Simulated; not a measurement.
# C4La2B4, PBE: a self-consistent calculation at fixed positions

Program: an electronic-structure code (development build), plane waves with its own PAW datasets. The cell is strained, with displaced atoms. It was generated, and needn't be a real material.

## Input

Lengths are in Å, energies in eV and positions fractional. Keys for the starting density, mixing and convergence are left out.

```yaml
crystal:
  lattice:
    - [3.872072, -0.003882, 0.128536]
    - [-0.003882, 3.962202, 0.180939]
    - [0.266493, 0.37514, 7.877331]
  atoms:
    - { symbol: C, position: [0.176322, 0.510005, 0.25445] }
    - { symbol: C, position: [0.534011, 0.833201, 0.750114] }
    - { symbol: C, position: [0.842171, 0.465954, 0.266615] }
    - { symbol: C, position: [0.463243, 0.225337, 0.767761] }
    - { symbol: La, position: [0.998927, 0.00929, 0.012208] }
    - { symbol: La, position: [0.967602, 0.974531, 0.489823] }
    - { symbol: B, position: [0.446217, 0.225829, 0.272415] }
    - { symbol: B, position: [0.226887, 0.532877, 0.758452] }
    - { symbol: B, position: [0.532324, 0.773192, 0.243419] }
    - { symbol: B, position: [0.738634, 0.481875, 0.752694] }
kpoints:
  mp_grid: { grid: [5, 5, 3], shift: [0.5, 0.0, 0.5] }
magnetization:
  spin_polarized: false
scf:
  occupations: { method: fermi_dirac }
  lower_state_search: "off"
hamiltonian:
  pseudopotentials: { kind: paw }
  xc: pbe
basis:
  ecutwfc: 420
```

## Result

- Free energy: -14127.0751 eV per cell, -1412.7075 eV per atom (its zero depends on the PAW datasets)
- Energy extrapolated to zero smearing: -14127.0251 eV per cell
- Valence electrons: 50
- k-points at the start of the run: 38
- Spin: not polarised

Electrons near each atom are the smooth valence density's integral over a sphere (radii in Å: C 1.06, La 1.40, B 1.15). The spheres may overlap, only waves up to 11 Å⁻¹ are summed, and the values aren't ionic charges.

| Atom | Electrons |
|---|---|
| C 1 | 4.62 |
| C 2 | 4.11 |
| C 3 | 4.46 |
| C 4 | 4.35 |
| La 5 | 8.32 |
| La 6 | 8.36 |
| B 7 | 3.32 |
| B 8 | 3.42 |
| B 9 | 3.16 |
| B 10 | 3.63 |

Long-wave Fourier components of the smooth valence density, as its integral over the cell times exp(-iG·r), in electrons:

| h k l | d, Å | Re | Im |
|---|---|---|---|
| 0 0 1 | 7.839 | -0.17 | -1.27 |
| 0 1 0 | 3.949 | 4.65 | -0.01 |
| 0 0 2 | 3.919 | -7.48 | 1.95 |
| 1 0 0 | 3.865 | 5.09 | 0.78 |
| 0 1 1 | 3.667 | 0.08 | 1.29 |
| 1 0 1 | 3.563 | -0.53 | -6.47 |
| 0 1 -1 | 3.402 | 0.46 | -3.31 |
| 1 0 -1 | 3.378 | 0.07 | 3.88 |
| 0 1 2 | 2.921 | 13.9 | 0.03 |
| 1 0 2 | 2.849 | 11.6 | 0.59 |
| 1 -1 0 | 2.772 | 3.45 | 0.57 |
| 1 1 0 | 2.753 | 1.84 | 1.37 |
| 1 1 1 | 2.694 | -0.14 | -0.94 |
| 1 0 -2 | 2.664 | 10.2 | 1.39 |

This state isn't known to be the ground state.
